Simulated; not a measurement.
# CsCl3Sn, a composed functional: a self-consistent calculation at fixed positions

Program: an electronic-structure code (development build), plane waves with its own PAW datasets. The cell is a known structure type with other elements put in, at an estimated volume. It was generated, and needn't be a real material.

## Input

Lengths are in Å, energies in eV and positions fractional. Keys for the starting density, mixing and convergence are left out.

```yaml
crystal:
  lattice:
    - [5.689877, 0.0, 0.0]
    - [0.0, 5.689877, 0.0]
    - [0.0, 0.0, 5.689877]
  atoms:
    - { symbol: Cs, position: [0.0, 0.0, 0.0] }
    - { symbol: Cl, position: [0.0, 0.5, 0.5] }
    - { symbol: Cl, position: [0.5, 0.0, 0.5] }
    - { symbol: Cl, position: [0.5, 0.5, 0.0] }
    - { symbol: Sn, position: [0.5, 0.5, 0.5] }
kpoints:
  mp_grid: { grid: [3, 3, 3], shift: [0.0, 0.0, 0.0] }
magnetization:
  spin_polarized: false
scf:
  occupations: { method: fermi_dirac, width: 0.0277 }
  lower_state_search: "off"
hamiltonian:
  pseudopotentials: { kind: paw }
  xc: { exchange: r2scan, correlation: pbesol }
basis:
  ecutwfc: 500
```

## Result

- Free energy: -15011.5985 eV per cell, -3002.3197 eV per atom (its zero depends on the PAW datasets)
- Energy extrapolated to zero smearing: -15011.5985 eV per cell
- Valence electrons: 44
- k-points at the start of the run: 4
- Spin: not polarised

Electrons near each atom are the smooth valence density's integral over a sphere (radii in Å: Cs 1.40, Cl 1.28, Sn 1.40). The spheres may overlap, only waves up to 11 Å⁻¹ are summed, and the values aren't ionic charges.

| Atom | Electrons |
|---|---|
| Cs 1 | 6.67 |
| Cl 2 | 6.21 |
| Cl 3 | 6.21 |
| Cl 4 | 6.21 |
| Sn 5 | 11.89 |

Long-wave Fourier components of the smooth valence density, as its integral over the cell times exp(-iG·r), in electrons:

| h k l | d, Å | Re | Im |
|---|---|---|---|
| 0 0 1 | 5.690 | -11.1 | 0.00 |
| 0 1 0 | 5.690 | -11.1 | 0.00 |
| 1 0 0 | 5.690 | -11.1 | 0.00 |
| 0 1 1 | 4.023 | 9.61 | 0.00 |
| 0 1 -1 | 4.023 | 9.61 | 0.00 |
| 1 0 1 | 4.023 | 9.61 | 0.00 |
| 1 0 -1 | 4.023 | 9.61 | 0.00 |
| 1 1 0 | 4.023 | 9.61 | 0.00 |
| 1 -1 0 | 4.023 | 9.61 | 0.00 |
| 1 1 1 | 3.285 | 6.83 | 0.00 |
| 1 1 -1 | 3.285 | 6.83 | 0.00 |
| 1 -1 1 | 3.285 | 6.83 | 0.00 |
| 1 -1 -1 | 3.285 | 6.83 | 0.00 |
| 0 0 2 | 2.845 | 20.2 | 0.00 |

This state isn't known to be the ground state.
